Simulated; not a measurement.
# Sc2Cu4, PBE: a self-consistent calculation at fixed positions

Program: an electronic-structure code (development build), plane waves with its own PAW datasets. The cell is a known structure type with other elements put in, at an estimated volume. It was generated, and needn't be a real material.

## Input

Lengths are in Å, energies in eV and positions fractional. Keys for the starting density, mixing and convergence are left out.

```yaml
crystal:
  lattice:
    - [0.0, 3.5299, 3.5299]
    - [3.5299, 0.0, 3.5299]
    - [3.5299, 3.5299, 0.0]
  atoms:
    - { symbol: Sc, position: [0.0, 0.0, 0.0] }
    - { symbol: Sc, position: [0.25, 0.25, 0.25] }
    - { symbol: Cu, position: [0.625, 0.625, 0.625], spin: 1.0 }
    - { symbol: Cu, position: [0.125, 0.625, 0.625], spin: 1.0 }
    - { symbol: Cu, position: [0.625, 0.625, 0.125], spin: 1.0 }
    - { symbol: Cu, position: [0.625, 0.125, 0.625], spin: 1.0 }
kpoints:
  mp_grid: { grid: [5, 5, 5], shift: [0.0, 0.0, 0.0] }
magnetization:
  spin_polarized: true
scf:
  occupations: { method: fermi_dirac }
hamiltonian:
  pseudopotentials: { kind: paw }
  xc: pbe
basis:
  ecutwfc: 420
```

## Result

- Free energy: -30773.6646 eV per cell, -5128.9441 eV per atom (its zero depends on the PAW datasets)
- Energy extrapolated to zero smearing: -30773.5950 eV per cell
- Valence electrons: 98
- k-points at the start of the run: 10
- Spin: collinear, with every site's spin moment under 0.01 μB

Electrons near each atom are the smooth valence density's integral over a sphere (radii in Å: Sc 1.40, Cu 1.40). The spheres may overlap, only waves up to 11 Å⁻¹ are summed, and the values aren't ionic charges.

| Atom | Electrons |
|---|---|
| Sc 1 | 9.40 |
| Sc 2 | 9.40 |
| Cu 3 | 18.83 |
| Cu 4 | 18.83 |
| Cu 5 | 18.83 |
| Cu 6 | 18.83 |

Long-wave Fourier components of the smooth valence density, as the integral over the cell of the density times exp(-iG·r), in electrons:

| h k l | d, Å | Re | Im |
|---|---|---|---|
| 0 0 1 | 4.076 | -15.2 | 15.2 |
| 0 1 0 | 4.076 | -15.2 | 15.2 |
| 1 0 0 | 4.076 | -15.2 | 15.2 |
| 1 1 1 | 4.076 | -15.2 | -15.2 |
| 0 1 -1 | 2.496 | 10.5 | 0.00 |
| 1 0 -1 | 2.496 | 10.5 | 0.00 |
| 1 1 2 | 2.496 | 10.5 | 0.00 |
| 1 2 1 | 2.496 | 10.5 | 0.00 |
| 1 -1 0 | 2.496 | 10.5 | 0.00 |
| 2 1 1 | 2.496 | 10.5 | 0.00 |
| 0 1 2 | 2.129 | 21.2 | 21.2 |
| 0 2 1 | 2.129 | 21.2 | 21.2 |
| 1 0 2 | 2.129 | 21.2 | 21.2 |
| 1 1 -1 | 2.129 | 21.2 | -21.2 |

This state isn't known to be the ground state.
